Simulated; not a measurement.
# Sb2Mg2Cu2CoPt2Cr, r2SCAN: a self-consistent calculation at fixed positions

Program: an electronic-structure code (development build), plane waves with its own PAW datasets. The cell is a stack of two films. It was generated, and needn't be a real material.

## Input

Lengths are in Å, energies in eV and positions fractional. Keys for the starting density, mixing and convergence are left out.

```yaml
crystal:
  lattice:
    - [3.916561, 0.033451, 0.040601]
    - [0.033752, 3.948388, 0.005222]
    - [0.108732, 0.01386, 10.546706]
  atoms:
    - { symbol: Sb, position: [0.009118, 0.357262, 0.084223] }
    - { symbol: Sb, position: [0.508794, 0.872748, 0.407616] }
    - { symbol: Mg, position: [0.507014, 0.857741, 0.08653] }
    - { symbol: Mg, position: [0.024225, 0.357213, 0.403982] }
    - { symbol: Cu, position: [0.498541, 0.373695, 0.245586] }
    - { symbol: Cu, position: [0.020358, 0.871291, 0.571786] }
    - { symbol: Co, position: [0.064467, 0.96735, 0.896228] }
    - { symbol: Pt, position: [0.57158, 0.459024, 0.89068] }
    - { symbol: Pt, position: [0.550271, 0.977075, 0.736161] }
    - { symbol: Cr, position: [0.037414, 0.480635, 0.745981] }
kpoints:
  mp_grid: { grid: [5, 5, 2], shift: [0.5, 0.0, 0.5] }
magnetization:
  spin_polarized: false
scf:
  occupations: { method: gaussian, width: 0.098 }
  lower_state_search: "off"
hamiltonian:
  pseudopotentials: { kind: paw }
  xc: r2scan
basis:
  ecutwfc: 500
```

## Result

- Free energy: -63699.2826 eV per cell, -6369.9283 eV per atom (its zero depends on the PAW datasets)
- Energy extrapolated to zero smearing: -63699.2600 eV per cell
- Valence electrons: 155
- k-points at the start of the run: 25
- Spin: not polarised

Electrons near each atom are the smooth valence density's integral over a sphere (radii in Å: Sb 1.40, Mg 1.40, Cu 1.40, Co 1.39, Pt 1.40, Cr 1.40). The spheres may overlap, only waves up to 11 Å⁻¹ are summed, and the values aren't ionic charges.

| Atom | Electrons |
|---|---|
| Sb 1 | 13.45 |
| Sb 2 | 13.41 |
| Mg 3 | 9.31 |
| Mg 4 | 9.23 |
| Cu 5 | 18.94 |
| Cu 6 | 18.79 |
| Co 7 | 16.86 |
| Pt 8 | 17.35 |
| Pt 9 | 17.19 |
| Cr 10 | 13.52 |

Long-wave Fourier components of the smooth valence density, as its integral over the cell times exp(-iG·r), in electrons:

| h k l | d, Å | Re | Im |
|---|---|---|---|
| 0 0 1 | 10.545 | 9.13 | 15.7 |
| 0 0 2 | 5.272 | -8.46 | 12.8 |
| 0 1 0 | 3.948 | 4.03 | -0.41 |
| 1 0 0 | 3.916 | -1.30 | -1.30 |
| 0 1 1 | 3.700 | -30.1 | 3.86 |
| 1 0 1 | 3.696 | -9.34 | 23.1 |
| 0 1 -1 | 3.694 | 3.54 | -32.0 |
| 1 0 -1 | 3.646 | -6.40 | -19.6 |
| 0 0 3 | 3.515 | -8.73 | -2.82 |
| 1 0 2 | 3.175 | 26.0 | -14.4 |
| 0 1 2 | 3.164 | 23.0 | 12.0 |
| 0 1 -2 | 3.157 | 10.5 | 21.4 |
| 1 0 -2 | 3.113 | 26.8 | 8.23 |
| 1 1 0 | 2.804 | 2.54 | -4.31 |

This state isn't known to be the ground state.
